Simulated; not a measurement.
# Cl2Re2Bi4, a composed functional: a self-consistent calculation at fixed positions

Program: an electronic-structure code (development build), plane waves with its own PAW datasets. The cell is a known structure type with other elements put in, at an estimated volume. It was generated, and needn't be a real material.

## Input

Lengths are in Å, energies in eV and positions fractional. Keys for the starting density, mixing and convergence are left out.

```yaml
crystal:
  lattice:
    - [4.462961, 0.0, 0.0]
    - [0.0, 4.462961, 0.0]
    - [0.0, 0.0, 10.988801]
  atoms:
    - { symbol: Cl, position: [0.0, 0.5, 0.724] }
    - { symbol: Cl, position: [0.5, 0.0, 0.276] }
    - { symbol: Re, position: [0.0, 0.0, 0.0] }
    - { symbol: Re, position: [0.5, 0.5, 0.0] }
    - { symbol: Bi, position: [0.0, 0.0, 0.5] }
    - { symbol: Bi, position: [0.5, 0.5, 0.5] }
    - { symbol: Bi, position: [0.0, 0.5, 0.1615] }
    - { symbol: Bi, position: [0.5, 0.0, 0.8385] }
kpoints:
  mp_grid: { grid: [4, 4, 2], shift: [0.0, 0.0, 0.0] }
magnetization:
  spin_polarized: false
scf:
  occupations: { method: fermi_dirac, width: 0.1296 }
  lower_state_search: "off"
hamiltonian:
  pseudopotentials: { kind: paw }
  xc: { exchange: r2scan, correlation: pbe }
basis:
  ecutwfc: 500
```

## Result

- Free energy: -73556.3404 eV per cell, -9194.5426 eV per atom (its zero depends on the PAW datasets)
- Energy extrapolated to zero smearing: -73556.1442 eV per cell
- Valence electrons: 104
- k-points at the start of the run: 12
- Spin: not polarised

Electrons near each atom are the smooth valence density's integral over a sphere (radii in Å: Cl 1.28, Re 1.40, Bi 1.40). The spheres may overlap, only waves up to 11 Å⁻¹ are summed, and the values aren't ionic charges.

| Atom | Electrons |
|---|---|
| Cl 1 | 6.17 |
| Cl 2 | 6.17 |
| Re 3 | 13.30 |
| Re 4 | 13.30 |
| Bi 5 | 12.68 |
| Bi 6 | 12.68 |
| Bi 7 | 12.90 |
| Bi 8 | 12.90 |

Long-wave Fourier components of the smooth valence density, as its integral over the cell times exp(-iG·r), in electrons:

| h k l | d, Å | Re | Im |
|---|---|---|---|
| 0 0 1 | 10.989 | 13.1 | 0.00 |
| 0 0 2 | 5.494 | 27.0 | 0.00 |
| 0 1 1 | 4.135 | 0.00 | 7.91 |
| 0 1 -1 | 4.135 | 0.00 | -7.91 |
| 1 0 1 | 4.135 | 0.00 | -7.91 |
| 1 0 -1 | 4.135 | 0.00 | 7.91 |
| 0 0 3 | 3.663 | -14.2 | 0.00 |
| 0 1 2 | 3.464 | 0.00 | 19.0 |
| 0 1 -2 | 3.464 | 0.00 | -19.0 |
| 1 0 2 | 3.464 | 0.00 | -19.0 |
| 1 0 -2 | 3.464 | 0.00 | 19.0 |
| 1 1 0 | 3.156 | 9.33 | 0.00 |
| 1 -1 0 | 3.156 | 9.33 | 0.00 |
| 1 1 1 | 3.033 | -6.38 | 0.00 |

This state isn't known to be the ground state.
